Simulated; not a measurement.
# O4H4Li4, PBE: a self-consistent calculation at fixed positions

Program: an electronic-structure code (development build), plane waves with its own PAW datasets. The cell is strained, with displaced atoms. It was generated, and needn't be a real material.

## Input

Lengths are in Å, energies in eV and positions fractional. Keys for the starting density, mixing and convergence are left out.

```yaml
crystal:
  lattice:
    - [3.501509, -0.062433, -4.31593]
    - [-0.024022, 3.48131, 0.031428]
    - [3.464163, 0.01439, 4.285374]
  atoms:
    - { symbol: O, position: [0.405793, 0.485517, 0.601675] }
    - { symbol: O, position: [0.898956, 0.482736, 0.093652] }
    - { symbol: O, position: [0.347264, 0.991593, 0.14661] }
    - { symbol: O, position: [0.846258, 0.990746, 0.657031] }
    - { symbol: H, position: [0.296745, 0.505504, 0.713064] }
    - { symbol: H, position: [0.800816, 0.491477, 0.203697] }
    - { symbol: H, position: [0.450178, 8.0e-06, 0.044969] }
    - { symbol: H, position: [0.953447, 0.998504, 0.552269] }
    - { symbol: Li, position: [0.999701, 0.99773, 0.998069] }
    - { symbol: Li, position: [0.505846, 0.002097, 0.498605] }
    - { symbol: Li, position: [0.250696, 0.501294, 0.255672] }
    - { symbol: Li, position: [0.746965, 0.505234, 0.763138] }
kpoints:
  mp_grid: { grid: [4, 5, 4], shift: [0.0, 0.5, 0.0] }
magnetization:
  spin_polarized: false
scf:
  occupations: { method: fermi_dirac }
  lower_state_search: "off"
hamiltonian:
  pseudopotentials: { kind: paw }
  xc: pbe
basis:
  ecutwfc: 420
```

## Result

- Free energy: -3160.1921 eV per cell, -263.3493 eV per atom (its zero depends on the PAW datasets)
- Energy extrapolated to zero smearing: -3160.1921 eV per cell
- Valence electrons: 40
- k-points at the start of the run: 42
- Spin: not polarised

Electrons near each atom are the smooth valence density's integral over a sphere (radii in Å: O 0.95, H 0.66, Li 1.40). The spheres may overlap, only waves up to 11 Å⁻¹ are summed, and the values aren't ionic charges.

| Atom | Electrons |
|---|---|
| O 1 | 5.90 |
| O 2 | 5.96 |
| O 3 | 5.97 |
| O 4 | 5.94 |
| H 5 | 1.10 |
| H 6 | 1.26 |
| H 7 | 1.32 |
| H 8 | 1.22 |
| Li 9 | 3.99 |
| Li 10 | 3.88 |
| Li 11 | 3.83 |
| Li 12 | 4.09 |

Long-wave Fourier components of the smooth valence density, as its integral over the cell times exp(-iG·r), in electrons:

| h k l | d, Å | Re | Im |
|---|---|---|---|
| 1 0 0 | 5.435 | -0.20 | 0.30 |
| 0 0 1 | 5.390 | 0.65 | 0.50 |
| 1 0 -1 | 4.300 | 14.1 | 0.13 |
| 1 0 1 | 3.482 | -0.01 | 0.04 |
| 0 1 0 | 3.481 | 0.05 | -0.37 |
| 1 -1 0 | 2.961 | 0.08 | -0.09 |
| 0 1 1 | 2.925 | -0.14 | -0.03 |
| 0 1 -1 | 2.923 | 0.14 | -0.06 |
| 1 1 0 | 2.902 | 0.14 | -0.09 |
| 1 -1 -1 | 2.729 | -1.23 | -17.7 |
| 2 0 0 | 2.718 | -0.10 | 17.2 |
| 0 0 2 | 2.695 | 0.05 | -16.7 |
| 1 1 -1 | 2.682 | 1.32 | -17.5 |
| 2 0 -1 | 2.659 | -0.26 | 0.45 |

This state isn't known to be the ground state.
